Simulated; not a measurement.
# K4TiAs2, PBE: a self-consistent calculation at fixed positions

Program: an electronic-structure code (development build), plane waves with its own PAW datasets. The cell is a known structure type with other elements put in, at an estimated volume. It was generated, and needn't be a real material.

## Input

Lengths are in Å, energies in eV and positions fractional. Keys for the starting density, mixing and convergence are left out.

```yaml
crystal:
  lattice:
    - [5.817856, 0.0, 0.0]
    - [2.908524, 5.039112, 0.0]
    - [2.908797, 1.679704, 9.056445]
  atoms:
    - { symbol: K, position: [0.7912, 0.7912, 0.6264] }
    - { symbol: K, position: [0.2088, 0.2088, 0.3736] }
    - { symbol: K, position: [0.61521, 0.61521, 0.15437] }
    - { symbol: K, position: [0.38479, 0.38479, 0.84563] }
    - { symbol: Ti, position: [0.0, 0.0, 0.0] }
    - { symbol: As, position: [0.91465, 0.91465, 0.25605] }
    - { symbol: As, position: [0.08535, 0.08535, 0.74395] }
kpoints:
  mp_grid: { grid: [4, 4, 2], shift: [0.5, 0.5, 0.0] }
magnetization:
  spin_polarized: false
scf:
  occupations: { method: fermi_dirac, width: 0.0615 }
  lower_state_search: "off"
hamiltonian:
  pseudopotentials: { kind: paw }
  xc: pbe
basis:
  ecutwfc: 420
```

## Result

- Free energy: -18364.2706 eV per cell, -2623.4672 eV per atom (its zero depends on the PAW datasets)
- Energy extrapolated to zero smearing: -18364.2385 eV per cell
- Valence electrons: 78
- k-points at the start of the run: 16
- Spin: not polarised

Electrons near each atom are the smooth valence density's integral over a sphere (radii in Å: K 1.40, Ti 1.40, As 1.40). The spheres may overlap, only waves up to 11 Å⁻¹ are summed, and the values aren't ionic charges.

| Atom | Electrons |
|---|---|
| K 1 | 7.83 |
| K 2 | 7.83 |
| K 3 | 7.84 |
| K 4 | 7.84 |
| Ti 5 | 10.85 |
| As 6 | 14.12 |
| As 7 | 14.12 |

Long-wave Fourier components of the smooth valence density, as its integral over the cell times exp(-iG·r), in electrons:

| h k l | d, Å | Re | Im |
|---|---|---|---|
| 0 0 1 | 9.056 | 7.95 | 0.00 |
| 0 1 0 | 4.955 | 25.2 | 0.00 |
| 1 0 0 | 4.954 | 25.2 | 0.00 |
| 1 1 1 | 4.954 | 25.2 | 0.00 |
| 0 1 1 | 4.724 | 11.5 | 0.00 |
| 1 0 1 | 4.724 | 11.5 | 0.00 |
| 1 1 0 | 4.724 | 11.5 | 0.00 |
| 0 0 2 | 4.528 | -20.9 | 0.00 |
| 0 1 -1 | 4.047 | -10.1 | 0.00 |
| 1 0 -1 | 4.047 | -10.1 | 0.00 |
| 1 1 2 | 4.047 | -10.1 | 0.00 |
| 0 1 2 | 3.695 | 9.67 | 0.00 |
| 1 0 2 | 3.695 | 9.67 | 0.00 |
| 1 1 -1 | 3.695 | 9.67 | 0.00 |

This state isn't known to be the ground state.
